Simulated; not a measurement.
# Nb2PtLi, a composed functional: a self-consistent calculation at fixed positions

Program: an electronic-structure code (development build), plane waves with its own PAW datasets. The cell is a known structure type with other elements put in, then strained and with its atoms displaced. It was generated, and needn't be a real material.

## Input

Lengths are in Å, energies in eV and positions fractional. Keys for the starting density, mixing and convergence are left out.

```yaml
crystal:
  lattice:
    - [-0.028324, 3.005264, 2.990905]
    - [3.022092, -0.035592, 2.998173]
    - [3.047253, 3.037693, -0.060752]
  atoms:
    - { symbol: Nb, position: [0.198511, 0.33325, 0.212619], spin: 1.0 }
    - { symbol: Nb, position: [0.740429, 0.819523, 0.736823], spin: -1.0 }
    - { symbol: Pt, position: [0.51778, 0.491266, 0.452708] }
    - { symbol: Li, position: [0.018168, 0.030904, 0.971748] }
kpoints:
  mp_grid: { grid: [5, 5, 5], shift: [0, 0, 0] }
magnetization:
  spin_polarized: true
scf:
  occupations: { method: fermi_dirac, width: 0.0138 }
hamiltonian:
  pseudopotentials: { kind: paw }
  xc:
    exchange: pbe
    correlation: pbe
    exx: { coeff: 0.347, omega: 0.133 }
basis:
  ecutwfc: 420
```

## Result

- Free energy: -21839.3352 eV per cell, -5459.8338 eV per atom (its zero depends on the PAW datasets)
- Energy extrapolated to zero smearing: -21839.3352 eV per cell
- Valence electrons: 47
- k-points at the start of the run: 63
- Spin: collinear
- Total spin moment of the cell: about 1.0 μB

Electrons near each atom are the smooth valence density's integral over a sphere (radii in Å: Nb 1.40, Pt 1.40, Li 1.40). The spheres may overlap, only waves up to 11 Å⁻¹ are summed, and the values aren't ionic charges. The spin moments are the program's own, from other spheres that don't overlap.

| Atom | Electrons | Spin moment, μB |
|---|---|---|
| Nb 1 | 11.70 | 0.01 |
| Nb 2 | 11.68 | 0.45 |
| Pt 3 | 17.75 | 0.13 |
| Li 4 | 3.65 | 0.03 |

Long-wave Fourier components of the smooth valence density, as its integral over the cell times exp(-iG·r), in electrons:

| h k l | d, Å | Re | Im |
|---|---|---|---|
| 0 0 1 | 3.553 | -8.59 | -3.09 |
| 0 1 0 | 3.514 | -10.9 | -0.78 |
| 1 0 0 | 3.503 | -8.08 | 1.56 |
| 1 1 1 | 3.459 | -12.4 | -2.86 |
| 0 1 1 | 3.049 | -0.80 | 8.20 |
| 1 0 1 | 3.039 | 0.13 | -2.48 |
| 1 1 0 | 3.024 | -0.28 | 2.71 |
| 0 1 -1 | 2.168 | 15.2 | -7.33 |
| 1 0 -1 | 2.166 | 16.5 | -3.03 |
| 1 -1 0 | 2.154 | 15.0 | 4.03 |
| 1 1 2 | 2.151 | 15.7 | 3.95 |
| 1 2 1 | 2.128 | 14.8 | -3.16 |
| 2 1 1 | 2.120 | 16.2 | 1.03 |
| 0 1 2 | 1.849 | -3.47 | -3.02 |

This state isn't known to be the ground state.
